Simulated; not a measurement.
# Zr2SAu2, HSE06: a self-consistent calculation at fixed positions

Program: an electronic-structure code (development build), plane waves with its own PAW datasets. The cell is a known structure type with other elements put in, at an estimated volume. It was generated, and needn't be a real material.

## Input

Lengths are in Å, energies in eV and positions fractional. Keys for the starting density, mixing and convergence are left out.

```yaml
crystal:
  lattice:
    - [1.995462, 3.45624, 0.0]
    - [-1.995462, 3.45624, 0.0]
    - [0.0, 0.0, 7.09842]
  atoms:
    - { symbol: Zr, position: [0.6667, 0.6666, 0.2793] }
    - { symbol: Zr, position: [0.3333, 0.3334, 0.7207] }
    - { symbol: S, position: [0.0, 0.0, 0.0] }
    - { symbol: Au, position: [0.6667, 0.6666, 0.6287] }
    - { symbol: Au, position: [0.3333, 0.3334, 0.3713] }
kpoints:
  mp_grid: { grid: [3, 3, 2], shift: [0, 0, 0] }
magnetization:
  spin_polarized: false
scf:
  occupations: { method: fermi_dirac }
hamiltonian:
  pseudopotentials: { kind: paw }
  xc: hse06
basis:
  ecutwfc: 420
```

## Result

The hybrid ran on the mesh above. Its free energy and density were then corrected to a 5×5×3 mesh, by adding the change that a PBE run showed between the two meshes.

- Free energy: -35576.1611 eV per cell, -7115.2322 eV per atom (its zero depends on the PAW datasets)
- Valence electrons: 68
- k-points at the start of the run: 8
- Spin: not polarised

Electrons near each atom are the smooth valence density's integral over a sphere (radii in Å: Zr 1.40, S 1.32, Au 1.40). The spheres may overlap, only waves up to 11 Å⁻¹ are summed, and the values aren't ionic charges.

| Atom | Electrons |
|---|---|
| Zr 1 | 10.59 |
| Zr 2 | 10.59 |
| S 3 | 5.23 |
| Au 4 | 18.62 |
| Au 5 | 18.62 |

Long-wave Fourier components of the smooth valence density, as its integral over the cell times exp(-iG·r), in electrons:

| h k l | d, Å | Re | Im |
|---|---|---|---|
| 0 0 1 | 7.098 | -22.5 | 0.00 |
| 0 0 2 | 3.549 | -10.9 | 0.00 |
| 0 1 0 | 3.456 | -16.6 | 0.00 |
| 1 0 0 | 3.456 | -16.6 | 0.00 |
| 1 1 0 | 3.456 | -16.6 | 0.00 |
| 0 1 1 | 3.107 | 7.53 | 0.00 |
| 0 1 -1 | 3.107 | 17.0 | 0.00 |
| 1 0 1 | 3.107 | 7.52 | 0.00 |
| 1 0 -1 | 3.107 | 17.0 | 0.00 |
| 1 1 1 | 3.107 | 17.0 | 0.00 |
| 1 1 -1 | 3.107 | 7.52 | 0.00 |
| 0 1 2 | 2.476 | 20.0 | 0.00 |
| 0 1 -2 | 2.476 | -7.08 | 0.00 |
| 1 0 2 | 2.476 | 20.0 | 0.00 |

This state isn't known to be the ground state.
